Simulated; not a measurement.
# Ba4OSb2, PBEsol: a self-consistent calculation at fixed positions

Program: an electronic-structure code (development build), plane waves with its own PAW datasets. The cell matches entry 8104197 of the Crystallography Open Database, at 1.002 times its volume per atom.

## Input

Lengths are in Å, energies in eV and positions fractional. Keys for the starting density, mixing and convergence are left out.

```yaml
crystal:
  lattice:
    - [0.0, 5.118491, 0.0]
    - [5.118491, 0.0, 0.0]
    - [2.559246, 2.559246, -8.977369]
  atoms:
    - { symbol: Ba, position: [0.32751, 0.32751, 0.34498] }
    - { symbol: Ba, position: [0.67249, 0.67249, 0.65502] }
    - { symbol: O, position: [0.5, 0.5, 0.0] }
    - { symbol: Sb, position: [0.1368, 0.1368, 0.7264] }
    - { symbol: Sb, position: [0.8632, 0.8632, 0.2736] }
    - { symbol: Ba, position: [0.5, 0.0, 0.0] }
    - { symbol: Ba, position: [0.0, 0.5, 0.0] }
kpoints:
  mp_grid: { grid: [4, 4, 2], shift: [0.5, 0.5, 0.5] }
magnetization:
  spin_polarized: false
scf:
  occupations: { method: fermi_dirac }
  lower_state_search: "off"
hamiltonian:
  pseudopotentials: { kind: paw }
  xc: pbesol
basis:
  ecutwfc: 420
```

## Result

- Free energy: -36835.8329 eV per cell, -5262.2618 eV per atom (its zero depends on the PAW datasets)
- Energy extrapolated to zero smearing: -36835.8324 eV per cell
- Valence electrons: 76
- k-points at the start of the run: 10
- Spin: not polarised

Electrons near each atom are the smooth valence density's integral over a sphere (radii in Å: Ba 1.40, O 0.95, Sb 1.40). The spheres may overlap, only waves up to 11 Å⁻¹ are summed, and the values aren't ionic charges.

| Atom | Electrons |
|---|---|
| Ba 1 | 7.34 |
| Ba 2 | 7.34 |
| O 3 | 5.61 |
| Sb 4 | 13.21 |
| Sb 5 | 13.21 |
| Ba 6 | 7.46 |
| Ba 7 | 7.46 |

Long-wave Fourier components of the smooth valence density, as its integral over the cell times exp(-iG·r), in electrons:

| h k l | d, Å | Re | Im |
|---|---|---|---|
| 0 0 1 | 8.977 | 9.36 | 0.00 |
| 0 1 0 | 4.922 | 4.48 | 0.00 |
| 0 1 1 | 4.922 | 4.49 | 0.00 |
| 1 0 0 | 4.922 | 4.48 | 0.00 |
| 1 0 1 | 4.922 | 4.49 | 0.00 |
| 0 0 2 | 4.489 | -9.49 | 0.00 |
| 0 1 -1 | 3.890 | -13.6 | 0.00 |
| 1 0 -1 | 3.890 | -13.6 | 0.00 |
| 0 1 2 | 3.890 | -13.6 | 0.00 |
| 1 0 2 | 3.890 | -13.6 | 0.00 |
| 1 -1 0 | 3.619 | 25.6 | 0.00 |
| 1 1 1 | 3.619 | 25.6 | 0.00 |
| 1 -1 1 | 3.357 | -10.9 | 0.00 |
| 1 -1 -1 | 3.357 | -10.9 | 0.00 |

This state isn't known to be the ground state.
